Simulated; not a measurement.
# NaBa2ReO6, r2SCAN: a self-consistent calculation at fixed positions

Program: an electronic-structure code (development build), plane waves with its own PAW datasets. The cell is strained, with displaced atoms. It was generated, and needn't be a real material.

## Input

Lengths are in Å, energies in eV and positions fractional. Keys for the starting density, mixing and convergence are left out.

```yaml
crystal:
  lattice:
    - [-0.072405, 4.201852, 3.997236]
    - [4.126736, -0.141452, 4.066284]
    - [3.991166, 4.13533, -0.005883]
  atoms:
    - { symbol: Na, position: [0.498203, 0.488909, 0.500152] }
    - { symbol: Ba, position: [0.256133, 0.250202, 0.252099] }
    - { symbol: Ba, position: [0.759715, 0.752247, 0.741541] }
    - { symbol: Re, position: [0.991317, 0.991458, 0.003461] }
    - { symbol: O, position: [0.76988, 0.227779, 0.223724] }
    - { symbol: O, position: [0.223658, 0.781265, 0.216444] }
    - { symbol: O, position: [0.221967, 0.777484, 0.770442] }
    - { symbol: O, position: [0.783585, 0.215404, 0.770976] }
    - { symbol: O, position: [0.220998, 0.224152, 0.780386] }
    - { symbol: O, position: [0.777388, 0.768073, 0.225935] }
kpoints:
  mp_grid: { grid: [4, 4, 4], shift: [0.0, 0.5, 0.0] }
magnetization:
  spin_polarized: false
scf:
  occupations: { method: fermi_dirac }
  lower_state_search: "off"
hamiltonian:
  pseudopotentials: { kind: paw }
  xc: r2scan
basis:
  ecutwfc: 500
```

## Result

- Free energy: -27719.3041 eV per cell, -2771.9304 eV per atom (its zero depends on the PAW datasets)
- Energy extrapolated to zero smearing: -27719.3041 eV per cell
- Valence electrons: 80
- k-points at the start of the run: 32
- Spin: not polarised

Electrons near each atom are the smooth valence density's integral over a sphere (radii in Å: Na 1.40, Ba 1.40, Re 1.40, O 0.95). The spheres may overlap, only waves up to 11 Å⁻¹ are summed, and the values aren't ionic charges.

| Atom | Electrons |
|---|---|
| Na 1 | 8.66 |
| Ba 2 | 7.35 |
| Ba 3 | 7.35 |
| Re 4 | 15.48 |
| O 5 | 5.78 |
| O 6 | 5.77 |
| O 7 | 5.80 |
| O 8 | 5.78 |
| O 9 | 5.79 |
| O 10 | 5.85 |

Long-wave Fourier components of the smooth valence density, as the integral over the cell of the density times exp(-iG·r), in electrons:

| h k l | d, Å | Re | Im |
|---|---|---|---|
| 0 1 0 | 4.889 | 9.06 | 0.02 |
| 1 0 0 | 4.780 | 9.13 | 0.46 |
| 0 0 1 | 4.682 | 8.19 | -0.14 |
| 1 1 1 | 4.676 | 8.32 | 0.34 |
| 1 0 1 | 4.235 | 18.2 | 0.90 |
| 0 1 1 | 4.091 | 18.0 | 1.26 |
| 1 1 0 | 4.034 | 18.0 | 1.97 |
| 1 -1 0 | 3.018 | 13.5 | -0.94 |
| 0 1 -1 | 2.947 | 13.0 | 0.42 |
| 2 1 1 | 2.896 | 12.6 | 1.43 |
| 1 2 1 | 2.894 | 12.3 | 1.72 |
| 1 1 2 | 2.872 | 12.4 | -0.14 |
| 1 0 -1 | 2.851 | 12.3 | -0.60 |
| 1 -1 1 | 2.587 | -1.71 | 0.27 |

This state isn't known to be the ground state.
